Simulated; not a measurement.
# Ta2Te6Fe2H, PBE: a self-consistent calculation at fixed positions

Program: an electronic-structure code (development build), plane waves with its own PAW datasets. The cell is a crystal's, with a point defect. It was generated, and needn't be a real material. It carries a charge of -1 e.

## Input

Lengths are in Å, energies in eV and positions fractional. Keys for the starting density, mixing and convergence are left out.

```yaml
crystal:
  lattice:
    - [7.300644, -0.007505, -0.004218]
    - [-0.003673, 3.577325, -0.001067]
    - [-3.229305, 0.000543, 9.27184]
  atoms:
    - { symbol: Ta, position: [0.354161, 0.33864, 0.29867] }
    - { symbol: Ta, position: [0.654825, 0.794621, 0.697277] }
    - { symbol: Te, position: [0.927527, 0.378248, 0.193559] }
    - { symbol: Te, position: [0.045823, 0.854975, 0.798996] }
    - { symbol: Te, position: [0.492909, 0.926324, 0.173963] }
    - { symbol: Te, position: [0.532502, 0.315288, 0.864896] }
    - { symbol: Te, position: [0.740141, 0.365401, 0.516979] }
    - { symbol: Te, position: [0.315626, 0.820923, 0.498662] }
    - { symbol: Fe, position: [0.099244, 0.868494, 0.090546], spin: -1.0 }
    - { symbol: Fe, position: [0.885527, 0.366623, 0.906244], spin: -1.0 }
    - { symbol: H, position: [0.313853, 0.315509, 0.986813] }
kpoints:
  mp_grid: { grid: [3, 5, 2], shift: [0.5, 0.0, 0.5] }
magnetization:
  spin_polarized: true
scf:
  occupations: { method: gaussian, width: 0.1957 }
  lower_state_search: "off"
hamiltonian:
  pseudopotentials: { kind: paw }
  xc: pbe
total_charge: -1
basis:
  ecutwfc: 420
```

## Result

- Free energy: -70706.8520 eV per cell, -6427.8956 eV per atom (its zero depends on the PAW datasets)
- Valence electrons: 156
- Spin: collinear
- Total spin moment of the cell: about -4.3 μB

Electrons near each atom are the smooth valence density's integral over a sphere (radii in Å: Ta 1.40, Te 1.40, Fe 1.40, H 0.66). The spheres may overlap, only waves up to 11 Å⁻¹ are summed, and the values aren't ionic charges. The spin moments are the program's own, from other spheres that don't overlap.

| Atom | Electrons | Spin moment, μB |
|---|---|---|
| Ta 1 | 11.53 | 0.08 |
| Ta 2 | 11.50 | 0.10 |
| Te 3 | 14.24 | -0.01 |
| Te 4 | 14.31 | -0.01 |
| Te 5 | 14.47 | 0.01 |
| Te 6 | 14.29 | 0.00 |
| Te 7 | 14.33 | 0.01 |
| Te 8 | 14.40 | 0.00 |
| Fe 9 | 15.70 | -2.31 |
| Fe 10 | 15.93 | -2.11 |
| H 11 | 0.52 | -0.08 |

Long-wave Fourier components of the smooth valence density, as the integral over the cell of the density times exp(-iG·r), in electrons:

| h k l | d, Å | Re | Im |
|---|---|---|---|
| 0 0 1 | 9.270 | 15.8 | -0.10 |
| 1 0 0 | 6.893 | 1.49 | 6.27 |
| 1 0 -1 | 6.686 | 44.4 | -2.18 |
| 1 0 1 | 4.823 | 1.27 | 4.05 |
| 0 0 2 | 4.635 | -7.20 | -1.18 |
| 1 0 -2 | 4.614 | 2.91 | 1.69 |
| 2 0 -1 | 3.647 | 21.6 | -3.98 |
| 0 1 0 | 3.577 | -0.52 | -2.20 |
| 2 0 0 | 3.446 | 18.0 | 7.09 |
| 1 0 2 | 3.367 | -0.24 | -3.39 |
| 2 0 -2 | 3.343 | -13.3 | 2.14 |
| 0 1 -1 | 3.338 | 8.86 | -4.38 |
| 0 1 1 | 3.337 | -1.68 | -9.14 |
| 1 0 -3 | 3.247 | 12.9 | 5.83 |

This state isn't known to be the ground state.
